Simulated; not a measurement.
# W2YCuF7C, PBE +U: a self-consistent calculation at fixed positions

Program: an electronic-structure code (development build), plane waves with its own PAW datasets. The cell is a crystal's, with a point defect. It was generated, and needn't be a real material.

## Input

Lengths are in Å, energies in eV and positions fractional. Keys for the starting density, mixing and convergence are left out.

```yaml
crystal:
  lattice:
    - [6.372382, 0.134629, -0.10506]
    - [-2.277196, 6.098703, -0.091821]
    - [-0.396136, -2.471049, 4.852944]
  atoms:
    - { symbol: W, position: [0.014359, 0.61527, 0.380239], spin: 1.0 }
    - { symbol: W, position: [0.367673, 0.552111, 0.862062], spin: 1.0 }
    - { symbol: "Y", position: [0.759262, 0.097979, 0.696095] }
    - { symbol: Cu, position: [0.195508, 0.082409, 0.143119], spin: 1.0 }
    - { symbol: F, position: [0.950237, 0.842426, 0.650613] }
    - { symbol: F, position: [0.786805, 0.379851, 0.088325] }
    - { symbol: F, position: [0.382363, 0.779848, 0.640497] }
    - { symbol: F, position: [0.243428, 0.449789, 0.13974] }
    - { symbol: F, position: [0.012909, 0.368414, 0.551675] }
    - { symbol: F, position: [0.208233, 0.8245, 0.177523] }
    - { symbol: C, position: [0.488467, 0.345591, 0.609456] }
    - { symbol: F, position: [0.700778, 0.863034, 0.100866] }
kpoints:
  mp_grid: { grid: [3, 4, 4], shift: [0.5, 0.5, 0.5] }
magnetization:
  spin_polarized: true
scf:
  occupations: { method: fermi_dirac, width: 0.0629 }
  lower_state_search: "off"
hamiltonian:
  pseudopotentials: { kind: paw }
  xc: pbe
  hubbard:
    projectors: all-electron-ortho-atomic
    sites: [{ species: Cu, l: d, u_eff: 3.3 }]
basis:
  ecutwfc: 420
```

## Result

- Free energy: -37146.3579 eV per cell, -3095.5298 eV per atom (its zero depends on the PAW datasets)
- Energy extrapolated to zero smearing: -37146.3403 eV per cell
- Valence electrons: 111
- k-points at the start of the run: 24
- Spin: collinear
- Total spin moment of the cell: about 4.6 μB

Electrons near each atom are the smooth valence density's integral over a sphere (radii in Å: W 1.40, Y 1.40, Cu 1.40, F 0.96, C 1.06). The spheres may overlap, only waves up to 11 Å⁻¹ are summed, and the values aren't ionic charges. The spin moments are the program's own, from other spheres that don't overlap.

| Atom | Electrons | Spin moment, μB |
|---|---|---|
| W 1 | 13.19 | 0.96 |
| W 2 | 12.48 | 0.54 |
| Y 3 | 8.70 | 0.07 |
| Cu 4 | 18.58 | 0.01 |
| F 5 | 6.84 | 0.08 |
| F 6 | 6.91 | 0.07 |
| F 7 | 6.70 | 0.03 |
| F 8 | 6.73 | 0.06 |
| F 9 | 6.70 | 0.05 |
| F 10 | 6.75 | 0.03 |
| C 11 | 3.59 | -0.11 |
| F 12 | 6.64 | 0.03 |

Eigenvalues of the Hubbard occupation matrices (spin up; spin down):

- Cu 4 3d: 0.96 0.99 0.99 1.00 1.00; 0.96 0.99 0.99 1.00 1.00

Long-wave Fourier components of the smooth valence density, as its integral over the cell times exp(-iG·r), in electrons:

| h k l | d, Å | Re | Im |
|---|---|---|---|
| 1 0 0 | 5.795 | 15.7 | -21.0 |
| 0 1 0 | 5.421 | -2.45 | 5.90 |
| 1 -1 0 | 5.138 | -2.35 | 4.91 |
| 0 1 -1 | 4.922 | 7.89 | -0.81 |
| 0 0 1 | 4.793 | 8.10 | -8.73 |
| 1 0 -1 | 4.308 | 3.95 | 5.37 |
| 1 -1 1 | 3.936 | -4.86 | 0.40 |
| 1 1 -1 | 3.591 | 20.3 | -27.6 |
| 1 1 0 | 3.338 | 5.32 | -0.03 |
| 1 0 1 | 3.284 | -23.3 | -22.2 |
| 1 -1 -1 | 3.190 | 33.0 | 2.18 |
| 2 -1 0 | 3.142 | -10.3 | -24.5 |
| 1 -2 1 | 3.094 | 18.7 | -26.5 |
| 0 2 -1 | 3.056 | 17.0 | 5.10 |

This state isn't known to be the ground state.
